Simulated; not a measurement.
# P8, a composed functional: a self-consistent calculation at fixed positions

Program: an electronic-structure code (development build), plane waves with its own PAW datasets. The cell is strained, with displaced atoms. It was generated, and needn't be a real material.

## Input

Lengths are in Å, energies in eV and positions fractional. Keys for the starting density, mixing and convergence are left out.

```yaml
crystal:
  lattice:
    - [6.579527, 0.048096, 0.043604]
    - [1.606871, -4.961472, -0.018042]
    - [-0.028789, -0.024179, -4.425384]
  atoms:
    - { symbol: P, position: [0.051743, 0.809063, 0.91243] }
    - { symbol: P, position: [0.549399, 0.795845, 0.93313] }
    - { symbol: P, position: [0.192454, 0.20304, 0.436057] }
    - { symbol: P, position: [0.683993, 0.200039, 0.427314] }
    - { symbol: P, position: [0.449033, 0.217203, 0.082753] }
    - { symbol: P, position: [0.933725, 0.205403, 0.08437] }
    - { symbol: P, position: [0.293649, 0.799097, 0.568117] }
    - { symbol: P, position: [0.800824, 0.791093, 0.576519] }
kpoints:
  mp_grid: { grid: [2, 2, 3], shift: [0, 0, 0] }
magnetization:
  spin_polarized: false
scf:
  occupations: { method: fermi_dirac, width: 0.0128 }
hamiltonian:
  pseudopotentials: { kind: paw }
  xc: { exchange: pbesol, correlation: pbesol, exx: { coeff: 0.388 } }
basis:
  ecutwfc: 420
```

## Result

The hybrid ran on the mesh above. Its free energy and density were then corrected to a 3×4×4 mesh, by adding the change that a PBEsol run showed between the two meshes.

- Free energy: -5983.6985 eV per cell, -747.9623 eV per atom (its zero depends on the PAW datasets)
- Valence electrons: 40
- k-points at the start of the run: 8
- Spin: not polarised

Electrons near each atom are the smooth valence density's integral over a sphere (radii in Å: P 1.39). The spheres may overlap, only waves up to 11 Å⁻¹ are summed, and the values aren't ionic charges.

| Atom | Electrons |
|---|---|
| P 1 | 4.88 |
| P 2 | 4.66 |
| P 3 | 4.77 |
| P 4 | 4.91 |
| P 5 | 4.79 |
| P 6 | 4.78 |
| P 7 | 4.85 |
| P 8 | 4.78 |

Long-wave Fourier components of the smooth valence density, as its integral over the cell times exp(-iG·r), in electrons:

| h k l | d, Å | Re | Im |
|---|---|---|---|
| 1 0 0 | 6.274 | -0.16 | 0.17 |
| 0 1 0 | 4.973 | 7.48 | -0.12 |
| 1 1 0 | 4.636 | 0.54 | 0.30 |
| 0 0 1 | 4.425 | -0.34 | -0.08 |
| 1 0 -1 | 3.643 | -0.44 | -0.10 |
| 1 0 1 | 3.589 | 0.01 | 0.82 |
| 1 -1 0 | 3.427 | 0.07 | -0.31 |
| 0 1 1 | 3.324 | -7.47 | 0.14 |
| 0 1 -1 | 3.288 | 6.97 | -0.10 |
| 1 1 -1 | 3.203 | 0.33 | 0.01 |
| 1 1 1 | 3.199 | 0.40 | -0.10 |
| 2 0 0 | 3.137 | -0.01 | -0.26 |
| 2 1 0 | 3.109 | -0.02 | -0.58 |
| 1 -1 -1 | 2.731 | -0.15 | 0.03 |

This state isn't known to be the ground state.
